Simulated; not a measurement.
# Ba4Bi4Tl2, a composed functional: a self-consistent calculation at fixed positions

Program: an electronic-structure code (development build), plane waves with its own PAW datasets. The cell is a known structure type with other elements put in, then strained and with its atoms displaced. It was generated, and needn't be a real material.

## Input

Lengths are in Å, energies in eV and positions fractional. Keys for the starting density, mixing and convergence are left out.

```yaml
crystal:
  lattice:
    - [-0.001217, 0.009731, 7.202998]
    - [7.343023, -3.699733, 3.595273]
    - [7.339716, 3.69083, -3.597732]
  atoms:
    - { symbol: Ba, position: [0.290196, 0.070558, 0.65416] }
    - { symbol: Ba, position: [0.724482, 0.918875, 0.353985] }
    - { symbol: Ba, position: [0.224547, 0.640571, 0.093532] }
    - { symbol: Ba, position: [0.814922, 0.348862, 0.9305] }
    - { symbol: Bi, position: [0.287935, 0.829131, 0.388858] }
    - { symbol: Bi, position: [0.730745, 0.16699, 0.600535] }
    - { symbol: Bi, position: [0.193769, 0.403909, 0.817506] }
    - { symbol: Bi, position: [0.790214, 0.583082, 0.187843] }
    - { symbol: Tl, position: [0.252488, 0.50339, 0.506236] }
    - { symbol: Tl, position: [0.757072, 0.484777, 0.51058] }
kpoints:
  mp_grid: { grid: [4, 3, 3], shift: [0.0, 0.5, 0.0] }
magnetization:
  spin_polarized: false
scf:
  occupations: { method: fermi_dirac }
  lower_state_search: "off"
hamiltonian:
  pseudopotentials: { kind: paw }
  xc: { exchange: rpbe, correlation: lyp }
basis:
  ecutwfc: 420
```

## Result

- Free energy: -96294.3375 eV per cell, -9629.4337 eV per atom (its zero depends on the PAW datasets)
- Energy extrapolated to zero smearing: -96294.2767 eV per cell
- Valence electrons: 126
- k-points at the start of the run: 19
- Spin: not polarised

Electrons near each atom are the smooth valence density's integral over a sphere (radii in Å: Ba 1.40, Bi 1.40, Tl 1.40). The spheres may overlap, only waves up to 11 Å⁻¹ are summed, and the values aren't ionic charges.

| Atom | Electrons |
|---|---|
| Ba 1 | 7.37 |
| Ba 2 | 7.37 |
| Ba 3 | 7.38 |
| Ba 4 | 7.37 |
| Bi 5 | 13.03 |
| Bi 6 | 13.03 |
| Bi 7 | 13.05 |
| Bi 8 | 13.03 |
| Tl 9 | 11.51 |
| Tl 10 | 11.58 |

Long-wave Fourier components of the smooth valence density, as its integral over the cell times exp(-iG·r), in electrons:

| h k l | d, Å | Re | Im |
|---|---|---|---|
| 0 1 1 | 7.341 | 26.6 | 0.03 |
| 0 1 0 | 6.612 | -27.4 | -1.43 |
| 0 0 1 | 6.605 | -28.2 | -0.48 |
| 1 0 -1 | 6.468 | 0.33 | -3.41 |
| 1 1 0 | 6.466 | 0.68 | -3.41 |
| 1 0 0 | 5.169 | 4.12 | 0.22 |
| 1 1 -1 | 5.155 | -1.13 | 0.98 |
| 1 -1 -1 | 4.228 | 21.3 | -0.13 |
| 1 1 1 | 4.224 | -20.3 | -3.22 |
| 1 2 0 | 4.220 | 18.1 | 2.44 |
| 1 0 -2 | 4.217 | -19.2 | 1.34 |
| 0 2 1 | 4.085 | -15.9 | 0.06 |
| 0 1 2 | 4.080 | -16.4 | -0.13 |
| 1 -1 -2 | 4.049 | -0.54 | 1.84 |

This state isn't known to be the ground state.
